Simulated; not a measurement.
# Bi2Sn2Sr2, HSE06: a self-consistent calculation at fixed positions

Program: an electronic-structure code (development build), plane waves with its own PAW datasets. The cell is a known structure type with other elements put in, then strained and with its atoms displaced. It was generated, and needn't be a real material.

## Input

Lengths are in Å, energies in eV and positions fractional. Keys for the starting density, mixing and convergence are left out.

```yaml
crystal:
  lattice:
    - [2.402214, 4.208235, 0.061241]
    - [-2.424335, 4.221006, 0.094644]
    - [-0.063177, 0.17022, 9.113387]
  atoms:
    - { symbol: Bi, position: [0.335614, 0.318239, 0.75093] }
    - { symbol: Bi, position: [0.687883, 0.664133, 0.233062] }
    - { symbol: Sn, position: [0.993486, 0.994636, 0.007622] }
    - { symbol: Sn, position: [0.005702, 0.99901, 0.500175] }
    - { symbol: Sr, position: [0.33114, 0.332222, 0.244033] }
    - { symbol: Sr, position: [0.64637, 0.672235, 0.745121] }
kpoints:
  mp_grid: { grid: [3, 3, 1], shift: [0, 0, 0] }
magnetization:
  spin_polarized: false
scf:
  occupations: { method: gaussian, width: 0.1279 }
hamiltonian:
  pseudopotentials: { kind: paw }
  xc: hse06
basis:
  ecutwfc: 420
```

## Result

The hybrid ran on the mesh above. Its free energy and density were then corrected to a 4×4×2 mesh, by adding the change that a PBE run showed between the two meshes.

- Free energy: -43948.9829 eV per cell, -7324.8305 eV per atom (its zero depends on the PAW datasets)
- Valence electrons: 78
- k-points at the start of the run: 5
- Spin: not polarised

Electrons near each atom are the smooth valence density's integral over a sphere (radii in Å: Bi 1.40, Sn 1.40, Sr 1.40). The spheres may overlap, only waves up to 11 Å⁻¹ are summed, and the values aren't ionic charges.

| Atom | Electrons |
|---|---|
| Bi 1 | 13.07 |
| Bi 2 | 13.08 |
| Sn 3 | 12.08 |
| Sn 4 | 12.06 |
| Sr 5 | 8.28 |
| Sr 6 | 8.28 |

Long-wave Fourier components of the smooth valence density, as its integral over the cell times exp(-iG·r), in electrons:

| h k l | d, Å | Re | Im |
|---|---|---|---|
| 0 0 1 | 9.108 | 1.59 | -0.52 |
| 0 0 2 | 4.554 | -14.1 | -4.18 |
| 1 1 0 | 4.212 | 2.25 | 0.35 |
| 0 1 0 | 4.197 | 4.63 | -0.05 |
| 1 0 0 | 4.179 | 4.16 | 0.23 |
| 1 1 1 | 3.878 | -6.41 | 0.99 |
| 0 1 1 | 3.856 | 6.60 | 1.40 |
| 1 0 1 | 3.808 | 7.40 | -1.17 |
| 1 0 -1 | 3.789 | -8.24 | 3.79 |
| 1 1 -1 | 3.770 | 4.91 | 0.17 |
| 0 1 -1 | 3.768 | -7.72 | 0.11 |
| 1 1 2 | 3.151 | 29.6 | 0.80 |
| 0 1 2 | 3.134 | 30.5 | 1.21 |
| 1 0 2 | 3.089 | 30.6 | 0.19 |

This state isn't known to be the ground state.
